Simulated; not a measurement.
# Ta2Rb4S8Cu2, r2SCAN: a self-consistent calculation at fixed positions

Program: an electronic-structure code (development build), plane waves with its own PAW datasets. The cell is a slab in vacuum. It was generated, and needn't be a real material.

## Input

Lengths are in Å, energies in eV and positions fractional. Keys for the starting density, mixing and convergence are left out.

```yaml
crystal:
  lattice:
    - [7.311785, 0.0, 0.0]
    - [-0.160518, -23.536647, 0.0]
    - [0.0, 0.0, 18.89912005]
  atoms:
    - { symbol: Ta, position: [0.229024, 0.690646, 0.45506023] }
    - { symbol: Ta, position: [0.724669, 0.446368, 0.45779629] }
    - { symbol: Rb, position: [0.222515, 0.514301, 0.45246389] }
    - { symbol: Rb, position: [0.231696, 0.871474, 0.45380954] }
    - { symbol: Rb, position: [0.733969, 0.625444, 0.44975639] }
    - { symbol: Rb, position: [0.715867, 0.265557, 0.45411449] }
    - { symbol: S, position: [0.301669, 0.249491, 0.54882539] }
    - { symbol: S, position: [0.993198, 0.746686, 0.49003157] }
    - { symbol: S, position: [0.986137, 0.143008, 0.49829999] }
    - { symbol: S, position: [0.318521, 0.641395, 0.54553347] }
    - { symbol: S, position: [0.501542, 0.39088, 0.49137567] }
    - { symbol: S, position: [0.830931, 0.889445, 0.55024361] }
    - { symbol: S, position: [0.853008, 0.499067, 0.54647148] }
    - { symbol: S, position: [0.473881, 0.99695, 0.49834554] }
    - { symbol: Cu, position: [0.218346, 0.19198, 0.45017329] }
    - { symbol: Cu, position: [0.740512, 0.945151, 0.45172738] }
kpoints:
  mp_grid: { grid: [3, 1, 1], shift: [0.0, 0.5, 0.0] }
magnetization:
  spin_polarized: false
scf:
  occupations: { method: fermi_dirac, width: 0.035 }
  lower_state_search: "off"
hamiltonian:
  pseudopotentials: { kind: paw }
  xc: r2scan
efield:
  axis: 3
  dipole_correction: true
  amplitude: -0.241
basis:
  ecutwfc: 500
```

## Result

- Free energy: -53504.2874 eV per cell, -3344.0180 eV per atom (its zero depends on the PAW datasets)
- Energy extrapolated to zero smearing: -53504.2539 eV per cell
- Valence electrons: 148
- k-points at the start of the run: 2
- Spin: not polarised

Electrons near each atom are the smooth valence density's integral over a sphere (radii in Å: Ta 1.40, Rb 1.40, S 1.32, Cu 1.40). The spheres may overlap, only waves up to 11 Å⁻¹ are summed, and the values aren't ionic charges.

| Atom | Electrons |
|---|---|
| Ta 1 | 11.20 |
| Ta 2 | 11.16 |
| Rb 3 | 7.45 |
| Rb 4 | 7.43 |
| Rb 5 | 7.44 |
| Rb 6 | 7.43 |
| S 7 | 4.98 |
| S 8 | 5.28 |
| S 9 | 5.00 |
| S 10 | 5.40 |
| S 11 | 5.39 |
| S 12 | 4.98 |
| S 13 | 5.31 |
| S 14 | 4.93 |
| Cu 15 | 18.22 |
| Cu 16 | 18.07 |

Long-wave Fourier components of the smooth valence density, as its integral over the cell times exp(-iG·r), in electrons:

| h k l | d, Å | Re | Im |
|---|---|---|---|
| 0 1 0 | 23.537 | -1.82 | 0.99 |
| 0 0 1 | 18.899 | -140 | -21.5 |
| 0 1 1 | 14.736 | 0.96 | -1.94 |
| 0 1 -1 | 14.736 | 1.81 | 0.46 |
| 0 2 0 | 11.768 | 0.50 | -1.13 |
| 0 2 1 | 9.990 | -1.31 | 1.06 |
| 0 2 -1 | 9.990 | 0.26 | 0.84 |
| 0 0 2 | 9.450 | 118 | 39.7 |
| 0 1 2 | 8.769 | 0.65 | 2.79 |
| 0 1 -2 | 8.769 | -1.34 | -2.50 |
| 0 3 0 | 7.846 | -7.97 | 29.1 |
| 0 2 2 | 7.368 | 1.85 | -0.74 |
| 0 2 -2 | 7.368 | -0.67 | -0.26 |
| 1 0 0 | 7.312 | 3.99 | -0.88 |

This state isn't known to be the ground state.
